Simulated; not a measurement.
# SmN, a composed functional: a self-consistent calculation at fixed positions

Program: an electronic-structure code (development build), plane waves with its own PAW datasets. The cell is a known structure type with other elements put in, at an estimated volume. It was generated, and needn't be a real material.

## Input

Lengths are in Å, energies in eV and positions fractional. Keys for the starting density, mixing and convergence are left out.

```yaml
crystal:
  lattice:
    - [0.0, 2.487503, 2.487503]
    - [2.487503, 0.0, 2.487503]
    - [2.487503, 2.487503, 0.0]
  atoms:
    - { symbol: Sm, position: [0.0, 0.0, 0.0], spin: 5.0 }
    - { symbol: "N", position: [0.5, 0.5, 0.5], spin: 0.0 }
kpoints:
  mp_grid: { grid: [6, 6, 6], shift: [0, 0, 0] }
magnetization:
  spin_polarized: true
scf:
  occupations: { method: fermi_dirac, width: 0.0224 }
hamiltonian:
  pseudopotentials: { kind: paw }
  xc: { exchange: pbe, correlation: pbe, exx: { coeff: 0.073 } }
basis:
  ecutwfc: 420
```

## Result

- Free energy: -8630.7639 eV per cell, -4315.3820 eV per atom (its zero depends on the PAW datasets)
- Energy extrapolated to zero smearing: -8630.7639 eV per cell
- Valence electrons: 21
- k-points at the start of the run: 16
- Spin: collinear
- Total spin moment of the cell: about 5.0 μB

Electrons near each atom are the smooth valence density's integral over a sphere (radii in Å: Sm 1.40, N 1.02). The spheres may overlap, only waves up to 11 Å⁻¹ are summed, and the values aren't ionic charges. The spin moments are the program's own, from other spheres that don't overlap.

| Atom | Electrons | Spin moment, μB |
|---|---|---|
| Sm 1 | 13.79 | 4.97 |
| N 2 | 4.83 | -0.20 |

Long-wave Fourier components of the smooth valence density, as its integral over the cell times exp(-iG·r), in electrons:

| h k l | d, Å | Re | Im |
|---|---|---|---|
| 0 0 1 | 2.872 | 4.90 | 0.00 |
| 0 1 0 | 2.872 | 4.90 | 0.00 |
| 1 0 0 | 2.872 | 4.90 | 0.00 |
| 1 1 1 | 2.872 | 4.90 | 0.00 |
| 0 1 1 | 2.487 | 9.96 | 0.00 |
| 1 0 1 | 2.487 | 9.96 | 0.00 |
| 1 1 0 | 2.487 | 9.95 | 0.00 |
| 0 1 -1 | 1.759 | 5.40 | 0.00 |
| 1 0 -1 | 1.759 | 5.40 | 0.00 |
| 1 1 2 | 1.759 | 5.43 | 0.00 |
| 1 2 1 | 1.759 | 5.40 | 0.00 |
| 1 -1 0 | 1.759 | 5.43 | 0.00 |
| 2 1 1 | 1.759 | 5.40 | 0.00 |
| 0 1 2 | 1.500 | 1.61 | 0.00 |

This state isn't known to be the ground state. An open f shell has many self-consistent states, and a run often ends in a higher one.
